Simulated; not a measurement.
# O15W4Co4, r2SCAN: a self-consistent calculation at fixed positions

Program: an electronic-structure code (development build), plane waves with its own PAW datasets. The cell is a crystal's, with a point defect. It was generated, and needn't be a real material.

## Input

Lengths are in Å, energies in eV and positions fractional. Keys for the starting density, mixing and convergence are left out.

```yaml
crystal:
  lattice:
    - [9.587702, -0.154143, 0.046529]
    - [-0.093865, 5.843202, -0.073164]
    - [0.024668, -0.063698, 4.969341]
  atoms:
    - { symbol: O, position: [0.124831, 0.36624, 0.399427] }
    - { symbol: O, position: [0.62402, 0.365298, 0.383413] }
    - { symbol: O, position: [0.367802, 0.380356, 0.105469] }
    - { symbol: O, position: [0.877899, 0.383897, 0.111555] }
    - { symbol: O, position: [0.371859, 0.622748, 0.605222] }
    - { symbol: O, position: [0.871123, 0.627799, 0.606132] }
    - { symbol: O, position: [0.126786, 0.624779, 0.901063] }
    - { symbol: O, position: [0.626452, 0.620462, 0.893598] }
    - { symbol: W, position: [0.999366, 0.187636, 0.234701] }
    - { symbol: W, position: [0.499483, 0.172973, 0.244353] }
    - { symbol: W, position: [0.998795, 0.81532, 0.748626] }
    - { symbol: W, position: [0.495651, 0.831194, 0.753871] }
    - { symbol: O, position: [0.107387, 0.108709, 0.93017] }
    - { symbol: O, position: [0.395751, 0.118532, 0.5735] }
    - { symbol: O, position: [0.88875, 0.10357, 0.567313] }
    - { symbol: O, position: [0.396118, 0.89292, 0.068067] }
    - { symbol: O, position: [0.893207, 0.888103, 0.066387] }
    - { symbol: O, position: [0.112698, 0.888304, 0.433192] }
    - { symbol: O, position: [0.605252, 0.901491, 0.431123] }
    - { symbol: Co, position: [0.256803, 0.673753, 0.244527] }
    - { symbol: Co, position: [0.752115, 0.67852, 0.260127] }
    - { symbol: Co, position: [0.247819, 0.331011, 0.74391] }
    - { symbol: Co, position: [0.743837, 0.325134, 0.750134] }
kpoints:
  mp_grid: { grid: [2, 3, 4], shift: [0.5, 0.0, 0.0] }
magnetization:
  spin_polarized: false
scf:
  occupations: { method: cold, width: 0.0175 }
  lower_state_search: "off"
hamiltonian:
  pseudopotentials: { kind: paw }
  xc: r2scan
total_charge: 1
basis:
  ecutwfc: 500
```

## Result

- Free energy: -70648.7534 eV per cell, -3071.6849 eV per atom (its zero depends on the PAW datasets)
- Energy extrapolated to zero smearing: -70648.7536 eV per cell
- Valence electrons: 213
- k-points at the start of the run: 12
- Spin: not polarised

Electrons near each atom are the smooth valence density's integral over a sphere (radii in Å: O 0.95, W 1.40, Co 1.39). The spheres may overlap, only waves up to 11 Å⁻¹ are summed, and the values aren't ionic charges.

| Atom | Electrons |
|---|---|
| O 1 | 5.78 |
| O 2 | 5.77 |
| O 3 | 5.65 |
| O 4 | 5.75 |
| O 5 | 5.71 |
| O 6 | 5.79 |
| O 7 | 5.70 |
| O 8 | 5.63 |
| W 9 | 13.44 |
| W 10 | 13.09 |
| W 11 | 13.31 |
| W 12 | 13.09 |
| O 13 | 5.78 |
| O 14 | 5.72 |
| O 15 | 5.68 |
| O 16 | 5.82 |
| O 17 | 5.77 |
| O 18 | 5.70 |
| O 19 | 5.73 |
| Co 20 | 16.25 |
| Co 21 | 16.17 |
| Co 22 | 16.25 |
| Co 23 | 16.00 |

Long-wave Fourier components of the smooth valence density, as its integral over the cell times exp(-iG·r), in electrons:

| h k l | d, Å | Re | Im |
|---|---|---|---|
| 1 0 0 | 9.584 | 3.55 | -4.08 |
| 0 1 0 | 5.840 | -9.82 | 3.19 |
| 1 -1 0 | 5.059 | 3.55 | 0.61 |
| 0 0 1 | 4.968 | -4.22 | -2.33 |
| 1 1 0 | 4.917 | -0.55 | -3.24 |
| 2 0 0 | 4.792 | -10.3 | 6.04 |
| 1 0 1 | 4.427 | 5.66 | -2.17 |
| 1 0 -1 | 4.394 | 2.45 | -5.64 |
| 0 1 -1 | 3.832 | -12.1 | 4.51 |
| 2 -1 0 | 3.764 | 47.3 | 3.30 |
| 0 1 1 | 3.738 | 5.55 | 1.20 |
| 2 1 0 | 3.648 | 44.9 | 2.94 |
| 1 -1 1 | 3.593 | 4.30 | 3.19 |
| 1 1 -1 | 3.524 | 1.80 | -6.15 |

This state isn't known to be the ground state.
